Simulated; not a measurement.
# NiMn3N, r2SCANh: a self-consistent calculation at fixed positions

Program: an electronic-structure code (development build), plane waves with its own PAW datasets. The cell is strained, with displaced atoms. It was generated, and needn't be a real material.

## Input

Lengths are in Å, energies in eV and positions fractional. Keys for the starting density, mixing and convergence are left out.

```yaml
crystal:
  lattice:
    - [3.828861, 0.012935, 0.032197]
    - [0.012935, 3.842924, 0.031056]
    - [0.032197, 0.031056, 3.856837]
  atoms:
    - { symbol: Ni, position: [0.980419, 0.01827, 0.916304], spin: 2.0 }
    - { symbol: Mn, position: [0.981648, 0.480148, 0.51969], spin: 4.5 }
    - { symbol: Mn, position: [0.447047, 0.043044, 0.476507], spin: 4.5 }
    - { symbol: Mn, position: [0.500222, 0.60113, 0.011777], spin: 4.5 }
    - { symbol: "N", position: [0.560833, 0.466478, 0.49507], spin: 0.0 }
kpoints:
  mp_grid: { grid: [3, 3, 3], shift: [0, 0, 0] }
magnetization:
  spin_polarized: true
scf:
  occupations: { method: fermi_dirac, width: 0.0935 }
hamiltonian:
  pseudopotentials: { kind: paw }
  xc: r2scanh
basis:
  ecutwfc: 500
```

## Result

The hybrid ran on the mesh above. Its free energy and density were then corrected to a 5×5×5 mesh, by adding the change that an r2SCAN run showed between the two meshes.

- Free energy: -17937.9538 eV per cell, -3587.5908 eV per atom (its zero depends on the PAW datasets)
- Valence electrons: 68
- k-points at the start of the run: 14
- Spin: collinear
- Total spin moment of the cell: about 3.9 μB

Electrons near each atom are the smooth valence density's integral over a sphere (radii in Å: Ni 1.38, Mn 1.40, N 1.02). The spheres may overlap, only waves up to 11 Å⁻¹ are summed, and the values aren't ionic charges. The spin moments are the program's own, from other spheres that don't overlap.

| Atom | Electrons | Spin moment, μB |
|---|---|---|
| Ni 1 | 17.85 | 0.43 |
| Mn 2 | 15.57 | 2.56 |
| Mn 3 | 15.29 | -2.77 |
| Mn 4 | 14.79 | 3.34 |
| N 5 | 5.59 | -0.05 |

Long-wave Fourier components of the smooth valence density, as the integral over the cell of the density times exp(-iG·r), in electrons:

| h k l | d, Å | Re | Im |
|---|---|---|---|
| 0 0 1 | 3.856 | -2.44 | 6.36 |
| 0 1 0 | 3.842 | 1.38 | -0.19 |
| 1 0 0 | 3.828 | 0.23 | 0.85 |
| 0 1 1 | 2.744 | 7.67 | 13.7 |
| 1 0 1 | 2.740 | 2.48 | 12.1 |
| 1 1 0 | 2.721 | 4.67 | -9.18 |
| 1 -1 0 | 2.703 | 5.28 | 1.53 |
| 0 1 -1 | 2.700 | 5.78 | 4.35 |
| 1 0 -1 | 2.694 | 5.17 | -7.64 |
| 1 1 1 | 2.248 | 30.2 | 3.46 |
| 1 -1 1 | 2.214 | 27.3 | 18.2 |
| 1 -1 -1 | 2.213 | 30.7 | 8.23 |
| 1 1 -1 | 2.199 | 30.1 | -7.24 |
| 0 0 2 | 1.928 | 28.1 | 8.24 |

This state isn't known to be the ground state. The atoms' spin moments are those before the correction to the finer mesh.
